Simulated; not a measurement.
# CdIr, a composed functional: a self-consistent calculation at fixed positions

Program: an electronic-structure code (development build), plane waves with its own PAW datasets. The cell is a known structure type with other elements put in, at an estimated volume. It was generated, and needn't be a real material.

## Input

Lengths are in Å, energies in eV and positions fractional. Keys for the starting density, mixing and convergence are left out.

```yaml
crystal:
  lattice:
    - [0.0, 2.47506701, 2.47506701]
    - [2.47506701, 0.0, 2.47506701]
    - [2.47506701, 2.47506701, 0.0]
  atoms:
    - { symbol: Cd, position: [0.0, 0.0, 0.0] }
    - { symbol: Ir, position: [0.5, 0.5, 0.5], spin: 1.0 }
kpoints:
  mp_grid: { grid: [4, 4, 4], shift: [0, 0, 0] }
magnetization:
  spin_polarized: true
scf:
  occupations: { method: fermi_dirac }
hamiltonian:
  pseudopotentials: { kind: paw }
  xc:
    exchange: pbe
    correlation: pbe
    exx: { coeff: 0.15, omega: 0.249 }
basis:
  ecutwfc: 420
```

## Result

The hybrid ran on the mesh above. Its free energy and density were then corrected to a 6×6×6 mesh, by adding the change that a PBE run showed between the two meshes.

- Free energy: -20189.6635 eV per cell, -10094.8318 eV per atom (its zero depends on the PAW datasets)
- Valence electrons: 37
- k-points at the start of the run: 8
- Spin: collinear, with every site's spin moment under 0.01 μB

Electrons near each atom are the smooth valence density's integral over a sphere (radii in Å: Cd 1.40, Ir 1.40). The spheres may overlap, only waves up to 11 Å⁻¹ are summed, and the values aren't ionic charges.

| Atom | Electrons |
|---|---|
| Cd 1 | 19.63 |
| Ir 2 | 16.34 |

Long-wave Fourier components of the smooth valence density, as its integral over the cell times exp(-iG·r), in electrons:

| h k l | d, Å | Re | Im |
|---|---|---|---|
| 0 0 1 | 2.858 | 3.46 | 0.00 |
| 0 1 0 | 2.858 | 3.46 | 0.00 |
| 1 0 0 | 2.858 | 3.46 | 0.00 |
| 1 1 1 | 2.858 | 3.46 | 0.00 |
| 0 1 1 | 2.475 | 19.5 | 0.00 |
| 1 0 1 | 2.475 | 19.5 | 0.00 |
| 1 1 0 | 2.475 | 19.5 | 0.00 |
| 0 1 -1 | 1.750 | 12.0 | 0.00 |
| 1 0 -1 | 1.750 | 12.0 | 0.00 |
| 1 1 2 | 1.750 | 12.0 | 0.00 |
| 1 2 1 | 1.750 | 12.0 | 0.00 |
| 1 -1 0 | 1.750 | 12.0 | 0.00 |
| 2 1 1 | 1.750 | 12.0 | 0.00 |
| 0 1 2 | 1.492 | 2.93 | 0.00 |

This state isn't known to be the ground state.
